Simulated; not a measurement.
# Hg4Re4C2F4, a composed functional: a self-consistent calculation at fixed positions

Program: an electronic-structure code (development build), plane waves with its own PAW datasets. The cell is a stack of two films. It was generated, and needn't be a real material.

## Input

Lengths are in Å, energies in eV and positions fractional. Keys for the starting density, mixing and convergence are left out.

```yaml
crystal:
  lattice:
    - [3.517112, 0.026078, 0.004809]
    - [0.026078, 3.536655, -0.189672]
    - [0.022657, -0.893561, 17.112201]
  atoms:
    - { symbol: Hg, position: [0.710701, 0.424462, 0.03593] }
    - { symbol: Hg, position: [0.64382, 0.430872, 0.237594] }
    - { symbol: Hg, position: [0.668385, 0.412518, 0.417195] }
    - { symbol: Hg, position: [0.700687, 0.45781, 0.609445] }
    - { symbol: Re, position: [0.247726, 0.948057, 0.14559] }
    - { symbol: Re, position: [0.201885, 0.941513, 0.316377] }
    - { symbol: Re, position: [0.206508, 0.932066, 0.507782] }
    - { symbol: Re, position: [0.249834, 0.924793, 0.698443] }
    - { symbol: C, position: [0.959059, 0.906659, 0.956673] }
    - { symbol: C, position: [0.452023, 0.928555, 0.857414] }
    - { symbol: F, position: [0.212116, 0.118687, 0.900226] }
    - { symbol: F, position: [0.214694, 0.630877, 0.795467] }
    - { symbol: F, position: [0.703638, 0.671403, 0.904676] }
    - { symbol: F, position: [0.688622, 0.135622, 0.797524] }
kpoints:
  mp_grid: { grid: [5, 5, 1], shift: [0.0, 0.0, 0.0] }
magnetization:
  spin_polarized: false
scf:
  occupations: { method: fermi_dirac }
  lower_state_search: "off"
hamiltonian:
  pseudopotentials: { kind: paw }
  xc: { exchange: { b88: 0.58, rpw86: 0.42 }, correlation: pbe }
basis:
  ecutwfc: 420
```

## Result

- Free energy: -102895.4897 eV per cell, -7349.6778 eV per atom (its zero depends on the PAW datasets)
- Energy extrapolated to zero smearing: -102895.2621 eV per cell
- Valence electrons: 176
- k-points at the start of the run: 13
- Spin: not polarised

Electrons near each atom are the smooth valence density's integral over a sphere (radii in Å: Hg 1.40, Re 1.40, C 1.06, F 0.96). The spheres may overlap, only waves up to 11 Å⁻¹ are summed, and the values aren't ionic charges.

| Atom | Electrons |
|---|---|
| Hg 1 | 18.64 |
| Hg 2 | 18.86 |
| Hg 3 | 18.71 |
| Hg 4 | 18.71 |
| Re 5 | 13.22 |
| Re 6 | 13.32 |
| Re 7 | 13.18 |
| Re 8 | 13.31 |
| C 9 | 3.94 |
| C 10 | 4.89 |
| F 11 | 7.02 |
| F 12 | 6.73 |
| F 13 | 6.85 |
| F 14 | 6.72 |

Long-wave Fourier components of the smooth valence density, as its integral over the cell times exp(-iG·r), in electrons:

| h k l | d, Å | Re | Im |
|---|---|---|---|
| 0 0 1 | 17.040 | -6.38 | -6.40 |
| 0 0 2 | 8.520 | -2.93 | -0.65 |
| 0 0 3 | 5.680 | 1.96 | 5.74 |
| 0 0 4 | 4.260 | 0.00 | 0.96 |
| 0 1 -1 | 3.523 | 11.8 | -8.31 |
| 0 1 0 | 3.522 | -10.3 | -5.03 |
| 1 0 0 | 3.517 | -18.7 | 12.7 |
| 1 0 1 | 3.447 | 7.93 | 8.80 |
| 1 0 -1 | 3.442 | -3.83 | -2.00 |
| 0 0 5 | 3.408 | 8.90 | -18.6 |
| 0 1 -2 | 3.383 | -11.4 | -11.9 |
| 0 1 1 | 3.379 | -6.14 | 9.34 |
| 1 0 2 | 3.255 | 6.37 | 18.3 |
| 1 0 -2 | 3.246 | 3.03 | 16.2 |

This state isn't known to be the ground state.
